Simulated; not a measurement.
# Rb2IrBr6, PBEsol: a self-consistent calculation at fixed positions

Program: an electronic-structure code (development build), plane waves with its own PAW datasets. The cell is a known structure type with other elements put in, at an estimated volume. It was generated, and needn't be a real material.

## Input

Lengths are in Å, energies in eV and positions fractional. Keys for the starting density, mixing and convergence are left out.

```yaml
crystal:
  lattice:
    - [0.0, 5.26912383, 5.26912383]
    - [5.26912383, 0.0, 5.26912383]
    - [5.26912383, 5.26912383, 0.0]
  atoms:
    - { symbol: Rb, position: [0.25, 0.25, 0.25] }
    - { symbol: Rb, position: [0.75, 0.75, 0.75] }
    - { symbol: Ir, position: [0.0, 0.0, 0.0] }
    - { symbol: Br, position: [0.76, 0.24, 0.24] }
    - { symbol: Br, position: [0.24, 0.76, 0.24] }
    - { symbol: Br, position: [0.24, 0.76, 0.76] }
    - { symbol: Br, position: [0.76, 0.24, 0.76] }
    - { symbol: Br, position: [0.24, 0.24, 0.76] }
    - { symbol: Br, position: [0.76, 0.76, 0.24] }
kpoints:
  mp_grid: { grid: [3, 3, 3], shift: [0.0, 0.0, 0.0] }
magnetization:
  spin_polarized: false
scf:
  occupations: { method: cold, width: 0.1725 }
  lower_state_search: "off"
hamiltonian:
  pseudopotentials: { kind: paw }
  xc: pbesol
basis:
  ecutwfc: 420
```

## Result

- Free energy: -34660.2745 eV per cell, -3851.1416 eV per atom (its zero depends on the PAW datasets)
- Energy extrapolated to zero smearing: -34660.2730 eV per cell
- Valence electrons: 77
- k-points at the start of the run: 4
- Spin: not polarised

Electrons near each atom are the smooth valence density's integral over a sphere (radii in Å: Rb 1.40, Ir 1.40, Br 1.40). The spheres may overlap, only waves up to 11 Å⁻¹ are summed, and the values aren't ionic charges.

| Atom | Electrons |
|---|---|
| Rb 1 | 7.43 |
| Rb 2 | 7.43 |
| Ir 3 | 15.80 |
| Br 4 | 6.05 |
| Br 5 | 6.05 |
| Br 6 | 6.05 |
| Br 7 | 6.05 |
| Br 8 | 6.05 |
| Br 9 | 6.05 |

Long-wave Fourier components of the smooth valence density, as the integral over the cell of the density times exp(-iG·r), in electrons:

| h k l | d, Å | Re | Im |
|---|---|---|---|
| 0 0 1 | 6.084 | 16.8 | 0.00 |
| 0 1 0 | 6.084 | 16.8 | 0.00 |
| 1 0 0 | 6.084 | 16.8 | 0.00 |
| 1 1 1 | 6.084 | 16.8 | 0.00 |
| 0 1 1 | 5.269 | 11.2 | 0.00 |
| 1 0 1 | 5.269 | 11.2 | 0.00 |
| 1 1 0 | 5.269 | 11.2 | 0.00 |
| 0 1 -1 | 3.726 | 14.3 | 0.00 |
| 1 0 -1 | 3.726 | 14.3 | 0.00 |
| 1 1 2 | 3.726 | 14.3 | 0.00 |
| 1 2 1 | 3.726 | 14.3 | 0.00 |
| 1 -1 0 | 3.726 | 14.3 | 0.00 |
| 2 1 1 | 3.726 | 14.3 | 0.00 |
| 0 1 2 | 3.177 | 9.99 | 0.00 |

This state isn't known to be the ground state.
